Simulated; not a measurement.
# TlMnCl4, PBE with spin-orbit coupling: a self-consistent calculation at fixed positions

Program: an electronic-structure code (development build), plane waves with its own PAW datasets. The cell is a known structure type with other elements put in, at an estimated volume. It was generated, and needn't be a real material.

## Input

Lengths are in Å, energies in eV and positions fractional. Keys for the starting density, mixing and convergence are left out.

```yaml
crystal:
  lattice:
    - [4.44116051, 0.0, 0.0]
    - [0.0, 4.44116051, 0.0]
    - [0.0, 0.0, 7.80561982]
  atoms:
    - { symbol: Tl, position: [0.5, 0.5, 0.5] }
    - { symbol: Mn, position: [0.0, 0.0, 0.0], spin: -0.11, spin_axis: [1.0, 0.0, 0.0] }
    - { symbol: Cl, position: [0.5, 0.0, 0.0] }
    - { symbol: Cl, position: [0.0, 0.5, 0.0] }
    - { symbol: Cl, position: [0.0, 0.0, 0.2737] }
    - { symbol: Cl, position: [0.0, 0.0, 0.7263] }
kpoints:
  mp_grid: { grid: [4, 4, 3], shift: [0.5, 0.5, 0.5] }
magnetization:
  noncollinear: true
  spin_orbit: true
scf:
  occupations: { method: fermi_dirac }
hamiltonian:
  pseudopotentials: { kind: paw_fr }
  xc: pbe
basis:
  ecutwfc: 420
```

## Result

- Free energy: -19701.4099 eV per cell, -3283.5683 eV per atom (its zero depends on the PAW datasets)
- Valence electrons: 56
- Spin: spinor wavefunctions
- Total spin moment of the cell: about (-3.9, 0.0, 0.0) μB

Electrons near each atom are the smooth valence density's integral over a sphere (radii in Å: Tl 1.40, Mn 1.40, Cl 1.28). The spheres may overlap, only waves up to 11 Å⁻¹ are summed, and the values aren't ionic charges. The spin moments are the program's own, under a smooth weight round each atom that overlaps its neighbours', so an atom can show some of a neighbour's spin and they needn't add up to the total.

| Atom | Electrons | Spin moment (x, y, z), μB |
|---|---|---|
| Tl 1 | 11.05 | -0.01, 0.00, 0.00 |
| Mn 2 | 15.23 | -3.18, 0.00, 0.00 |
| Cl 3 | 6.39 | -0.20, 0.00, 0.00 |
| Cl 4 | 6.39 | -0.20, 0.00, 0.00 |
| Cl 5 | 6.30 | -0.11, 0.00, 0.00 |
| Cl 6 | 6.30 | -0.11, 0.00, 0.00 |

Long-wave Fourier components of the smooth valence density, as its integral over the cell times exp(-iG·r), in electrons:

| h k l | d, Å | Re | Im |
|---|---|---|---|
| 0 0 1 | 7.806 | 13.3 | 0.00 |
| 0 1 0 | 4.441 | 13.2 | 0.00 |
| 1 0 0 | 4.441 | 13.2 | 0.00 |
| 0 0 2 | 3.903 | 20.6 | 0.00 |
| 0 1 1 | 3.860 | 18.7 | 0.00 |
| 0 1 -1 | 3.860 | 18.7 | 0.00 |
| 1 0 1 | 3.860 | 18.7 | 0.00 |
| 1 0 -1 | 3.860 | 18.7 | 0.00 |
| 1 1 0 | 3.140 | 17.7 | 0.00 |
| 1 -1 0 | 3.140 | 17.7 | 0.00 |
| 0 1 2 | 2.932 | -3.20 | 0.00 |
| 0 1 -2 | 2.932 | -3.20 | 0.00 |
| 1 0 2 | 2.932 | -3.20 | 0.00 |
| 1 0 -2 | 2.932 | -3.20 | 0.00 |

This state isn't known to be the ground state.
